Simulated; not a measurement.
# CsCl, PBE with spin-orbit coupling: a self-consistent calculation at fixed positions

Program: an electronic-structure code (development build), plane waves with its own PAW datasets. The cell is a known structure type with other elements put in, at an estimated volume. It was generated, and needn't be a real material.

## Input

Lengths are in Å, energies in eV and positions fractional. Keys for the starting density, mixing and convergence are left out.

```yaml
crystal:
  lattice:
    - [0.0, 3.360587, 3.360587]
    - [3.360587, 0.0, 3.360587]
    - [3.360587, 3.360587, 0.0]
  atoms:
    - { symbol: Cs, position: [0.0, 0.0, 0.0] }
    - { symbol: Cl, position: [0.5, 0.5, 0.5] }
kpoints:
  mp_grid: { grid: [5, 5, 5], shift: [0.0, 0.0, 0.0] }
magnetization:
  noncollinear: true
  spin_orbit: true
scf:
  occupations: { method: fermi_dirac }
hamiltonian:
  pseudopotentials: { kind: paw_fr }
  xc: pbe
basis:
  ecutwfc: 420
```

## Result

- Free energy: -6758.3978 eV per cell, -3379.1989 eV per atom (its zero depends on the PAW datasets)
- Energy extrapolated to zero smearing: -6758.3978 eV per cell
- Valence electrons: 16
- k-points at the start of the run: 10
- Spin: spinor wavefunctions, with every site's spin moment under 0.01 μB

Electrons near each atom are the smooth valence density's integral over a sphere (radii in Å: Cs 1.40, Cl 1.28). The spheres may overlap, only waves up to 11 Å⁻¹ are summed, and the values aren't ionic charges.

| Atom | Electrons |
|---|---|
| Cs 1 | 6.71 |
| Cl 2 | 6.24 |

Long-wave Fourier components of the smooth valence density, as its integral over the cell times exp(-iG·r), in electrons:

| h k l | d, Å | Re | Im |
|---|---|---|---|
| 0 0 1 | 3.881 | -0.26 | 0.00 |
| 0 1 0 | 3.881 | -0.26 | 0.00 |
| 1 0 0 | 3.881 | -0.26 | 0.00 |
| 1 1 1 | 3.881 | -0.26 | 0.00 |
| 0 1 1 | 3.361 | 7.88 | 0.00 |
| 1 0 1 | 3.361 | 7.88 | 0.00 |
| 1 1 0 | 3.361 | 7.88 | 0.00 |
| 1 2 1 | 2.376 | 3.82 | 0.00 |
| 2 1 1 | 2.376 | 3.82 | 0.00 |
| 0 1 -1 | 2.376 | 3.82 | 0.00 |
| 1 0 -1 | 2.376 | 3.82 | 0.00 |
| 1 1 2 | 2.376 | 3.82 | 0.00 |
| 1 -1 0 | 2.376 | 3.82 | 0.00 |
| 1 1 -1 | 2.026 | -0.72 | 0.00 |

This state isn't known to be the ground state.
